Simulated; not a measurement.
# PdO2Ag2, r2SCAN with spin-orbit coupling: a self-consistent calculation at fixed positions

Program: an electronic-structure code (development build), plane waves with its own PAW datasets. The cell is strained, with displaced atoms. It was generated, and needn't be a real material.

## Input

Lengths are in Å, energies in eV and positions fractional. Keys for the starting density, mixing and convergence are left out.

```yaml
crystal:
  lattice:
    - [-0.047285, 2.940171, -0.007498]
    - [4.494344, -0.071606, -0.041816]
    - [2.26896, 1.446618, -4.716592]
  atoms:
    - { symbol: Pd, position: [0.970893, 0.990444, 0.019634], spin: 1, spin_axis: [0.41784, 0.2664, -0.86858] }
    - { symbol: O, position: [0.345099, 0.858948, 0.268849] }
    - { symbol: O, position: [0.63028, 0.132505, 0.734384] }
    - { symbol: Ag, position: [0.359021, 0.356319, 0.289589] }
    - { symbol: Ag, position: [0.642662, 0.643325, 0.719139] }
kpoints:
  mp_grid: { grid: [6, 5, 4], shift: [0.5, 0.0, 0.0] }
magnetization:
  noncollinear: true
  spin_orbit: true
scf:
  occupations: { method: fermi_dirac }
hamiltonian:
  pseudopotentials: { kind: paw_fr }
  xc: r2scan
basis:
  ecutwfc: 500
```

## Result

- Free energy: -23303.8073 eV per cell, -4660.7615 eV per atom (its zero depends on the PAW datasets)
- Energy extrapolated to zero smearing: -23303.8054 eV per cell
- Valence electrons: 68
- k-points at the start of the run: 120
- Spin: spinor wavefunctions, with every site's spin moment under 0.01 μB

Electrons near each atom are the smooth valence density's integral over a sphere (radii in Å: Pd 1.40, O 0.95, Ag 1.40). The spheres may overlap, only waves up to 11 Å⁻¹ are summed, and the values aren't ionic charges.

| Atom | Electrons |
|---|---|
| Pd 1 | 18.19 |
| O 2 | 5.82 |
| O 3 | 5.71 |
| Ag 4 | 18.10 |
| Ag 5 | 18.08 |

Long-wave Fourier components of the smooth valence density, as its integral over the cell times exp(-iG·r), in electrons:

| h k l | d, Å | Re | Im |
|---|---|---|---|
| 0 0 1 | 4.691 | 6.60 | -1.60 |
| 0 1 1 | 4.082 | 1.92 | -0.26 |
| 0 1 0 | 4.022 | 1.86 | 0.97 |
| 1 0 1 | 2.809 | -9.94 | 0.75 |
| 1 0 0 | 2.800 | -9.55 | 1.67 |
| 0 1 2 | 2.590 | 23.7 | -3.00 |
| 0 1 -1 | 2.544 | 23.2 | 2.14 |
| 1 -1 0 | 2.496 | 23.8 | 0.67 |
| 1 1 1 | 2.424 | 23.1 | -0.24 |
| 0 0 2 | 2.346 | -16.6 | -1.11 |
| 0 2 1 | 2.246 | 35.1 | -0.23 |
| 1 -1 -1 | 2.209 | 5.36 | 2.05 |
| 1 -1 1 | 2.198 | 4.70 | 0.17 |
| 1 1 2 | 2.167 | 4.54 | 0.24 |

This state isn't known to be the ground state.
